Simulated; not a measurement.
# Si4Au4O2, r2SCAN: a self-consistent calculation at fixed positions

Program: an electronic-structure code (development build), plane waves with its own PAW datasets. The cell is a known structure type with other elements put in, at an estimated volume. It was generated, and needn't be a real material.

## Input

Lengths are in Å, energies in eV and positions fractional. Keys for the starting density, mixing and convergence are left out.

```yaml
crystal:
  lattice:
    - [4.971536, 3.076921, 0.0]
    - [4.971536, -3.076921, 0.0]
    - [0.0, 0.0, -5.436476]
  atoms:
    - { symbol: Si, position: [0.3272, 0.0254, 0.7102] }
    - { symbol: Si, position: [0.6728, 0.9746, 0.2102] }
    - { symbol: Si, position: [0.9746, 0.6728, 0.7102] }
    - { symbol: Si, position: [0.0254, 0.3272, 0.2102] }
    - { symbol: Au, position: [0.339, 0.097, 0.358] }
    - { symbol: Au, position: [0.661, 0.903, 0.858] }
    - { symbol: Au, position: [0.903, 0.661, 0.358] }
    - { symbol: Au, position: [0.097, 0.339, 0.858] }
    - { symbol: O, position: [0.214, 0.786, 0.77] }
    - { symbol: O, position: [0.786, 0.214, 0.27] }
kpoints:
  mp_grid: { grid: [4, 4, 4], shift: [0.5, 0.5, 0.5] }
magnetization:
  spin_polarized: false
scf:
  occupations: { method: fermi_dirac }
  lower_state_search: "off"
hamiltonian:
  pseudopotentials: { kind: paw }
  xc: r2scan
basis:
  ecutwfc: 500
```

## Result

- Free energy: -56318.8895 eV per cell, -5631.8889 eV per atom (its zero depends on the PAW datasets)
- Energy extrapolated to zero smearing: -56318.8446 eV per cell
- Valence electrons: 104
- k-points at the start of the run: 12
- Spin: not polarised

Electrons near each atom are the smooth valence density's integral over a sphere (radii in Å: Si 1.40, Au 1.40, O 0.95). The spheres may overlap, only waves up to 11 Å⁻¹ are summed, and the values aren't ionic charges.

| Atom | Electrons |
|---|---|
| Si 1 | 7.30 |
| Si 2 | 7.30 |
| Si 3 | 7.30 |
| Si 4 | 7.30 |
| Au 5 | 19.13 |
| Au 6 | 19.13 |
| Au 7 | 19.13 |
| Au 8 | 19.13 |
| O 9 | 5.71 |
| O 10 | 5.71 |

Long-wave Fourier components of the smooth valence density, as its integral over the cell times exp(-iG·r), in electrons:

| h k l | d, Å | Re | Im |
|---|---|---|---|
| 0 1 0 | 5.233 | 14.3 | 0.00 |
| 1 0 0 | 5.233 | 14.3 | 0.00 |
| 1 1 0 | 4.971 | -52.7 | 0.00 |
| 0 1 1 | 3.770 | -6.16 | -4.12 |
| 0 1 -1 | 3.770 | 6.16 | -4.12 |
| 1 0 1 | 3.770 | 6.16 | 4.12 |
| 1 0 -1 | 3.770 | -6.16 | 4.12 |
| 1 -1 0 | 3.077 | -7.06 | 0.00 |
| 1 2 0 | 2.918 | -19.2 | 0.00 |
| 2 1 0 | 2.918 | -19.2 | 0.00 |
| 0 0 2 | 2.718 | -19.7 | 42.1 |
| 1 -1 1 | 2.678 | -26.2 | 26.5 |
| 1 -1 -1 | 2.678 | 26.2 | 26.5 |
| 0 2 0 | 2.616 | -8.59 | 0.00 |

This state isn't known to be the ground state.
